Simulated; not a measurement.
# Mg12I, r2SCAN: a self-consistent calculation at fixed positions

Program: an electronic-structure code (development build), plane waves with its own PAW datasets. The cell is a known structure type with other elements put in, at an estimated volume. It was generated, and needn't be a real material.

## Input

Lengths are in Å, energies in eV and positions fractional. Keys for the starting density, mixing and convergence are left out.

```yaml
crystal:
  lattice:
    - [0.0, 0.0, 6.10878]
    - [5.281336, -5.281336, 3.05439]
    - [5.281336, 5.281336, -3.05439]
  atoms:
    - { symbol: Mg, position: [0.5, 0.0, 0.5] }
    - { symbol: Mg, position: [0.5, 0.5, 0.0] }
    - { symbol: Mg, position: [0.0, 0.0, 0.5] }
    - { symbol: Mg, position: [0.0, 0.5, 0.0] }
    - { symbol: Mg, position: [0.5, 0.777, 0.777] }
    - { symbol: Mg, position: [0.277, 0.223, 0.777] }
    - { symbol: Mg, position: [0.5, 0.223, 0.223] }
    - { symbol: Mg, position: [0.723, 0.777, 0.223] }
    - { symbol: Mg, position: [0.0, 0.361, 0.361] }
    - { symbol: Mg, position: [0.361, 0.639, 0.361] }
    - { symbol: Mg, position: [0.0, 0.639, 0.639] }
    - { symbol: Mg, position: [0.639, 0.361, 0.639] }
    - { symbol: I, position: [0.0, 0.0, 0.0] }
kpoints:
  mp_grid: { grid: [4, 3, 3], shift: [0.0, 0.0, 0.0] }
magnetization:
  spin_polarized: false
scf:
  occupations: { method: fermi_dirac }
  lower_state_search: "off"
hamiltonian:
  pseudopotentials: { kind: paw }
  xc: r2scan
basis:
  ecutwfc: 500
```

## Result

- Free energy: -30643.0706 eV per cell, -2357.1593 eV per atom (its zero depends on the PAW datasets)
- Energy extrapolated to zero smearing: -30642.9508 eV per cell
- Valence electrons: 137
- k-points at the start of the run: 14
- Spin: not polarised

Electrons near each atom are the smooth valence density's integral over a sphere (radii in Å: Mg 1.40, I 1.40). The spheres may overlap, only waves up to 11 Å⁻¹ are summed, and the values aren't ionic charges.

| Atom | Electrons |
|---|---|
| Mg 1 | 8.88 |
| Mg 2 | 8.88 |
| Mg 3 | 8.88 |
| Mg 4 | 8.88 |
| Mg 5 | 8.82 |
| Mg 6 | 8.82 |
| Mg 7 | 8.82 |
| Mg 8 | 8.82 |
| Mg 9 | 8.78 |
| Mg 10 | 8.78 |
| Mg 11 | 8.78 |
| Mg 12 | 8.78 |
| I 13 | 15.01 |

Long-wave Fourier components of the smooth valence density, as its integral over the cell times exp(-iG·r), in electrons:

| h k l | d, Å | Re | Im |
|---|---|---|---|
| 0 0 1 | 7.469 | -2.06 | 0.00 |
| 0 1 0 | 7.469 | -2.06 | 0.00 |
| 1 0 0 | 5.288 | 0.14 | 0.00 |
| 1 0 -1 | 5.288 | 0.12 | 0.00 |
| 1 1 0 | 5.288 | 0.12 | 0.00 |
| 1 1 -1 | 5.288 | 0.12 | 0.00 |
| 0 1 1 | 5.281 | -5.19 | 0.00 |
| 0 1 -1 | 5.281 | -5.19 | 0.00 |
| 1 0 1 | 3.737 | 11.4 | 0.00 |
| 1 0 -2 | 3.737 | 11.4 | 0.00 |
| 1 1 1 | 3.737 | 11.5 | 0.00 |
| 1 1 -2 | 3.737 | 11.5 | 0.00 |
| 1 2 0 | 3.737 | 11.4 | 0.00 |
| 1 2 -1 | 3.737 | 11.5 | 0.00 |

This state isn't known to be the ground state.
